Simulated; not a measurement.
# YSe2, r2SCAN: a self-consistent calculation at fixed positions

Program: an electronic-structure code (development build), plane waves with its own PAW datasets. The cell is disordered. It was generated, and needn't be a real material.

## Input

Lengths are in Å, energies in eV and positions fractional. Keys for the starting density, mixing and convergence are left out.

```yaml
crystal:
  lattice:
    - [5.345693, -0.360751, 0.034028]
    - [0.936202, 3.970174, -0.4739]
    - [0.589247, -0.686132, 4.572036]
  atoms:
    - { symbol: "Y", position: [0.190722, 0.071817, 0.712819] }
    - { symbol: Se, position: [0.869231, 0.776775, 0.20965] }
    - { symbol: Se, position: [0.512214, 0.366857, 0.215989] }
kpoints:
  mp_grid: { grid: [4, 5, 4], shift: [0.5, 0.0, 0.5] }
magnetization:
  spin_polarized: false
scf:
  occupations: { method: fermi_dirac, width: 0.0192 }
  lower_state_search: "off"
hamiltonian:
  pseudopotentials: { kind: paw }
  xc: r2scan
basis:
  ecutwfc: 500
```

## Result

- Free energy: -14818.1722 eV per cell, -4939.3907 eV per atom (its zero depends on the PAW datasets)
- Energy extrapolated to zero smearing: -14818.1705 eV per cell
- Valence electrons: 43
- k-points at the start of the run: 40
- Spin: not polarised

Electrons near each atom are the smooth valence density's integral over a sphere (radii in Å: Y 1.40, Se 1.40). The spheres may overlap, only waves up to 11 Å⁻¹ are summed, and the values aren't ionic charges.

| Atom | Electrons |
|---|---|
| Y 1 | 8.53 |
| Se 2 | 14.87 |
| Se 3 | 14.88 |

Long-wave Fourier components of the smooth valence density, as its integral over the cell times exp(-iG·r), in electrons:

| h k l | d, Å | Re | Im |
|---|---|---|---|
| 1 0 0 | 5.195 | -1.46 | 3.74 |
| 0 0 1 | 4.460 | 4.51 | -18.9 |
| 0 1 0 | 3.918 | -0.41 | 0.20 |
| 1 0 1 | 3.746 | 14.3 | 9.89 |
| 1 1 0 | 3.483 | 0.93 | 11.8 |
| 0 1 -1 | 3.407 | -7.52 | -9.21 |
| 1 0 -1 | 3.110 | -14.3 | -2.00 |
| 1 1 -1 | 2.893 | -20.0 | 6.45 |
| 1 -1 0 | 2.863 | 19.0 | -17.6 |
| 1 -1 1 | 2.807 | -7.65 | -13.6 |
| 0 1 1 | 2.629 | 2.21 | 9.98 |
| 1 1 1 | 2.618 | 18.4 | 2.87 |
| 2 0 0 | 2.598 | 5.79 | 5.34 |
| 2 0 1 | 2.452 | 12.9 | -8.69 |

This state isn't known to be the ground state.
